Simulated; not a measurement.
# CoSe4SnCu2S, a composed functional: a self-consistent calculation at fixed positions

Program: an electronic-structure code (development build), plane waves with its own PAW datasets. The cell is a crystal's, with a point defect. It was generated, and needn't be a real material.

## Input

Lengths are in Å, energies in eV and positions fractional. Keys for the starting density, mixing and convergence are left out.

```yaml
crystal:
  lattice:
    - [-0.010728, 6.067174, -0.001379]
    - [6.078105, -0.010728, 0.003577]
    - [3.030118, 3.0296, -6.07159]
  atoms:
    - { symbol: Co, position: [0.982233, 0.046888, 0.999807] }
    - { symbol: Se, position: [0.334109, 0.381327, 0.764487] }
    - { symbol: Se, position: [0.613541, 0.112102, 0.238276] }
    - { symbol: Se, position: [0.885493, 0.91879, 0.737728] }
    - { symbol: Se, position: [0.103578, 0.654597, 0.242581] }
    - { symbol: Sn, position: [0.471983, 0.426252, 0.022259] }
    - { symbol: Cu, position: [0.765915, 0.306706, 0.458948] }
    - { symbol: Cu, position: [0.22612, 0.730831, 0.486323] }
    - { symbol: S, position: [0.509984, 0.007087, 0.97821] }
kpoints:
  mp_grid: { grid: [4, 4, 3], shift: [0.0, 0.0, 0.0] }
magnetization:
  spin_polarized: false
scf:
  occupations: { method: fermi_dirac, width: 0.0903 }
  lower_state_search: "off"
hamiltonian:
  pseudopotentials: { kind: paw }
  xc: { exchange: { slater: 0.77, b88: 0.23 }, correlation: lda }
basis:
  ecutwfc: 420
```

## Result

- Free energy: -46713.2348 eV per cell, -5190.3594 eV per atom (its zero depends on the PAW datasets)
- Energy extrapolated to zero smearing: -46713.1253 eV per cell
- Valence electrons: 139
- k-points at the start of the run: 26
- Spin: not polarised

Electrons near each atom are the smooth valence density's integral over a sphere (radii in Å: Co 1.39, Se 1.40, Sn 1.40, Cu 1.40, S 1.32). The spheres may overlap, only waves up to 11 Å⁻¹ are summed, and the values aren't ionic charges.

| Atom | Electrons |
|---|---|
| Co 1 | 16.37 |
| Se 2 | 15.03 |
| Se 3 | 15.13 |
| Se 4 | 14.82 |
| Se 5 | 14.97 |
| Sn 6 | 12.34 |
| Cu 7 | 18.18 |
| Cu 8 | 18.27 |
| S 9 | 5.22 |

Long-wave Fourier components of the smooth valence density, as its integral over the cell times exp(-iG·r), in electrons:

| h k l | d, Å | Re | Im |
|---|---|---|---|
| 0 0 1 | 6.073 | -0.53 | -6.99 |
| 0 1 0 | 5.438 | 5.54 | -8.92 |
| 0 1 1 | 5.433 | 17.3 | -9.64 |
| 1 0 1 | 5.429 | -0.28 | 2.05 |
| 1 0 0 | 5.427 | 7.81 | -2.07 |
| 1 -1 0 | 4.302 | -13.4 | 0.75 |
| 1 1 1 | 4.286 | -12.0 | 4.30 |
| 1 -1 1 | 3.512 | 35.6 | 56.6 |
| 1 -1 -1 | 3.508 | 57.5 | -42.5 |
| 1 1 0 | 3.503 | 46.4 | 47.0 |
| 1 1 2 | 3.501 | 50.2 | -38.9 |
| 0 1 -1 | 3.371 | 12.2 | -12.8 |
| 1 0 2 | 3.368 | 0.20 | 1.15 |
| 0 1 2 | 3.368 | 3.21 | -9.00 |

This state isn't known to be the ground state.
